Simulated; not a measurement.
# Si4Ca4O15Li8, r2SCAN: a self-consistent calculation at fixed positions

Program: an electronic-structure code (development build), plane waves with its own PAW datasets. The cell is a crystal's, with a point defect. It was generated, and needn't be a real material.

## Input

Lengths are in Å, energies in eV and positions fractional. Keys for the starting density, mixing and convergence are left out.

```yaml
crystal:
  lattice:
    - [-0.017797, 5.004651, 6.499881]
    - [7.843124, -2.572173, 3.283519]
    - [2.63563, 2.586258, -3.322176]
  atoms:
    - { symbol: Si, position: [0.004533, 0.001696, 0.013382] }
    - { symbol: Si, position: [0.991208, 0.503588, 0.522605] }
    - { symbol: Si, position: [0.503093, 0.238759, 0.210432] }
    - { symbol: Si, position: [0.481407, 0.738172, 0.739997] }
    - { symbol: Ca, position: [0.231803, 0.125822, 0.646492] }
    - { symbol: Ca, position: [0.257927, 0.620475, 0.133199] }
    - { symbol: Ca, position: [0.735826, 0.408738, 0.88526] }
    - { symbol: Ca, position: [0.766807, 0.875464, 0.392099] }
    - { symbol: O, position: [0.180721, 0.094568, 0.146461] }
    - { symbol: O, position: [0.1534, 0.589616, 0.619225] }
    - { symbol: O, position: [0.677244, 0.308634, 0.406982] }
    - { symbol: O, position: [0.650632, 0.826947, 0.84406] }
    - { symbol: O, position: [0.315631, 0.345848, 0.292567] }
    - { symbol: O, position: [0.334784, 0.848912, 0.82401] }
    - { symbol: O, position: [0.844254, 0.100287, 0.063932] }
    - { symbol: O, position: [0.852669, 0.594843, 0.569637] }
    - { symbol: O, position: [0.492036, 0.242632, 0.926501] }
    - { symbol: O, position: [0.4384, 0.743373, 0.374763] }
    - { symbol: O, position: [0.985851, 0.475102, 0.164496] }
    - { symbol: O, position: [0.981262, 0.961736, 0.691912] }
    - { symbol: O, position: [0.050815, 0.302377, 0.655399] }
    - { symbol: O, position: [0.050818, 0.814402, 0.137207] }
    - { symbol: O, position: [0.529661, 0.085328, 0.417253] }
    - { symbol: Li, position: [0.40611, 0.414503, 0.675695] }
    - { symbol: Li, position: [0.377761, 0.929684, 0.22331] }
    - { symbol: Li, position: [0.863766, 0.174172, 0.437007] }
    - { symbol: Li, position: [0.898325, 0.675034, 0.92577] }
    - { symbol: Li, position: [0.118517, 0.315183, 0.060641] }
    - { symbol: Li, position: [0.139234, 0.811562, 0.551275] }
    - { symbol: Li, position: [0.640426, 0.052189, 0.855748] }
    - { symbol: Li, position: [0.620103, 0.585787, 0.333355] }
kpoints:
  mp_grid: { grid: [3, 2, 4], shift: [0.0, 0.0, 0.5] }
magnetization:
  spin_polarized: false
scf:
  occupations: { method: cold, width: 0.2839 }
  lower_state_search: "off"
hamiltonian:
  pseudopotentials: { kind: paw }
  xc: r2scan
basis:
  ecutwfc: 500
```

## Result

- Free energy: -20051.3352 eV per cell, -646.8173 eV per atom (its zero depends on the PAW datasets)
- Energy extrapolated to zero smearing: -20051.3352 eV per cell
- Valence electrons: 170
- k-points at the start of the run: 12
- Spin: not polarised

Electrons near each atom are the smooth valence density's integral over a sphere (radii in Å: Si 1.40, Ca 1.40, O 0.95, Li 1.40). The spheres may overlap, only waves up to 11 Å⁻¹ are summed, and the values aren't ionic charges.

| Atom | Electrons |
|---|---|
| Si 1 | 6.76 |
| Si 2 | 7.43 |
| Si 3 | 7.57 |
| Si 4 | 5.66 |
| Ca 5 | 8.60 |
| Ca 6 | 8.59 |
| Ca 7 | 8.40 |
| Ca 8 | 8.39 |
| O 9 | 5.77 |
| O 10 | 5.86 |
| O 11 | 5.77 |
| O 12 | 5.79 |
| O 13 | 5.74 |
| O 14 | 5.87 |
| O 15 | 5.90 |
| O 16 | 6.08 |
| O 17 | 6.07 |
| O 18 | 5.83 |
| O 19 | 5.77 |
| O 20 | 5.87 |
| O 21 | 5.78 |
| O 22 | 5.82 |
| O 23 | 5.85 |
| Li 24 | 3.19 |
| Li 25 | 3.85 |
| Li 26 | 3.61 |
| Li 27 | 3.36 |
| Li 28 | 4.14 |
| Li 29 | 3.63 |
| Li 30 | 3.46 |
| Li 31 | 3.02 |

Long-wave Fourier components of the smooth valence density, as its integral over the cell times exp(-iG·r), in electrons:

| h k l | d, Å | Re | Im |
|---|---|---|---|
| 0 1 0 | 8.783 | 4.78 | -1.73 |
| 1 0 0 | 7.943 | 7.50 | -5.09 |
| 1 1 0 | 6.324 | -2.75 | 3.25 |
| 1 -1 0 | 5.537 | -6.26 | -2.57 |
| 0 0 1 | 4.829 | -3.27 | -2.17 |
| 1 0 -1 | 4.609 | 5.57 | -5.72 |
| 0 1 1 | 4.418 | 1.06 | 0.23 |
| 0 2 0 | 4.391 | -6.19 | 2.34 |
| 1 -1 -1 | 4.109 | -6.89 | -4.99 |
| 1 2 0 | 4.079 | 4.77 | 2.82 |
| 0 1 -1 | 4.067 | 3.07 | -4.40 |
| 1 1 -1 | 4.054 | -1.47 | 3.83 |
| 2 0 0 | 3.972 | -6.33 | -2.09 |
| 2 1 0 | 3.814 | -4.00 | -1.82 |

This state isn't known to be the ground state.
